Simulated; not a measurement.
# Ru2Si2Lu2, a composed functional: a self-consistent calculation at fixed positions

Program: an electronic-structure code (development build), plane waves with its own PAW datasets. The cell is a known structure type with other elements put in, then strained and with its atoms displaced. It was generated, and needn't be a real material.

## Input

Lengths are in Å, energies in eV and positions fractional. Keys for the starting density, mixing and convergence are left out.

```yaml
crystal:
  lattice:
    - [4.13389, -0.042039, -0.055893]
    - [-0.042039, 4.196686, -0.04992]
    - [-0.088212, -0.078785, 6.4158]
  atoms:
    - { symbol: Ru, position: [0.711678, 0.245283, 0.99595], spin: 2.0 }
    - { symbol: Ru, position: [0.243728, 0.706992, 0.987193], spin: -2.0 }
    - { symbol: Si, position: [0.238553, 0.232296, 0.172083] }
    - { symbol: Si, position: [0.763774, 0.726366, 0.845753] }
    - { symbol: Lu, position: [0.232357, 0.221186, 0.694444] }
    - { symbol: Lu, position: [0.761176, 0.741899, 0.335634] }
kpoints:
  mp_grid: { grid: [3, 3, 2], shift: [0, 0, 0] }
magnetization:
  spin_polarized: true
scf:
  occupations: { method: fermi_dirac }
hamiltonian:
  pseudopotentials: { kind: paw }
  xc: { exchange: pbe, correlation: pbe, exx: { coeff: 0.125 } }
basis:
  ecutwfc: 420
```

## Result

The hybrid ran on the mesh above. Its free energy and density were then corrected to a 4×4×3 mesh, by adding the change that a PBE run showed between the two meshes.

- Free energy: -42497.1031 eV per cell, -7082.8505 eV per atom (its zero depends on the PAW datasets)
- Valence electrons: 90
- k-points at the start of the run: 10
- Spin: collinear
- Total spin moment of the cell: about 0.5 μB

Electrons near each atom are the smooth valence density's integral over a sphere (radii in Å: Ru 1.40, Si 1.40, Lu 1.40). The spheres may overlap, only waves up to 11 Å⁻¹ are summed, and the values aren't ionic charges. The spin moments are the program's own, from other spheres that don't overlap.

| Atom | Electrons | Spin moment, μB |
|---|---|---|
| Ru 1 | 15.76 | 0.04 |
| Ru 2 | 15.79 | 0.04 |
| Si 3 | 3.91 | 0.01 |
| Si 4 | 4.31 | 0.01 |
| Lu 5 | 22.95 | 0.04 |
| Lu 6 | 22.79 | 0.05 |

Long-wave Fourier components of the smooth valence density, as its integral over the cell times exp(-iG·r), in electrons:

| h k l | d, Å | Re | Im |
|---|---|---|---|
| 0 0 1 | 6.413 | 12.4 | 3.18 |
| 0 1 0 | 4.195 | -0.42 | -0.19 |
| 1 0 0 | 4.132 | 1.53 | -0.31 |
| 0 1 -1 | 3.551 | -33.4 | -6.94 |
| 1 0 -1 | 3.518 | -34.8 | -4.10 |
| 0 1 1 | 3.472 | 26.5 | -0.13 |
| 1 0 1 | 3.430 | 27.6 | -2.48 |
| 0 0 2 | 3.206 | -3.13 | 6.56 |
| 1 -1 0 | 2.975 | 17.2 | -3.41 |
| 1 1 0 | 2.914 | -16.8 | 0.70 |
| 1 -1 -1 | 2.701 | -29.3 | 0.96 |
| 1 -1 1 | 2.696 | -30.4 | 1.79 |
| 1 1 -1 | 2.690 | 25.1 | 6.13 |
| 1 1 1 | 2.617 | 32.8 | 6.39 |

This state isn't known to be the ground state.
